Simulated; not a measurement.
# TeY, a composed functional: a self-consistent calculation at fixed positions

Program: an electronic-structure code (development build), plane waves with its own PAW datasets. The cell is a known structure type with other elements put in, then strained and with its atoms displaced. It was generated, and needn't be a real material.

## Input

Lengths are in Å, energies in eV and positions fractional. Keys for the starting density, mixing and convergence are left out.

```yaml
crystal:
  lattice:
    - [-0.018316, 2.934345, 3.028693]
    - [3.003383, -0.064051, 3.074427]
    - [2.943329, 2.920025, -0.003997]
  atoms:
    - { symbol: Te, position: [0.001804, 0.054117, 0.968203] }
    - { symbol: "Y", position: [0.488702, 0.526421, 0.52384] }
kpoints:
  mp_grid: { grid: [5, 5, 5], shift: [0.5, 0.0, 0.0] }
magnetization:
  spin_polarized: false
scf:
  occupations: { method: fermi_dirac }
  lower_state_search: "off"
hamiltonian:
  pseudopotentials: { kind: paw }
  xc: { exchange: { rpw86: 0.28, rpbe: 0.72 }, correlation: lda }
basis:
  ecutwfc: 420
```

## Result

- Free energy: -10970.2116 eV per cell, -5485.1058 eV per atom (its zero depends on the PAW datasets)
- Energy extrapolated to zero smearing: -10970.1909 eV per cell
- Valence electrons: 27
- k-points at the start of the run: 63
- Spin: not polarised

Electrons near each atom are the smooth valence density's integral over a sphere (radii in Å: Te 1.40, Y 1.40). The spheres may overlap, only waves up to 11 Å⁻¹ are summed, and the values aren't ionic charges.

| Atom | Electrons |
|---|---|
| Te 1 | 14.45 |
| Y 2 | 9.01 |

Long-wave Fourier components of the smooth valence density, as its integral over the cell times exp(-iG·r), in electrons:

| h k l | d, Å | Re | Im |
|---|---|---|---|
| 0 1 0 | 3.527 | 4.01 | -2.58 |
| 1 0 0 | 3.457 | 4.51 | -0.56 |
| 0 0 1 | 3.433 | 4.34 | 3.04 |
| 1 1 1 | 3.427 | 4.55 | -0.12 |
| 1 1 0 | 3.053 | 14.4 | -3.80 |
| 0 1 1 | 2.982 | 14.3 | -2.94 |
| 1 0 1 | 2.958 | 14.3 | 1.33 |
| 1 2 1 | 2.148 | 8.78 | -4.41 |
| 0 1 -1 | 2.142 | 8.87 | -3.43 |
| 1 -1 0 | 2.128 | 9.24 | 2.85 |
| 1 0 -1 | 2.119 | 9.44 | -0.66 |
| 2 1 1 | 2.107 | 9.43 | -1.58 |
| 1 1 2 | 2.073 | 9.08 | -0.86 |
| 1 2 0 | 1.852 | 1.74 | -2.74 |

This state isn't known to be the ground state.
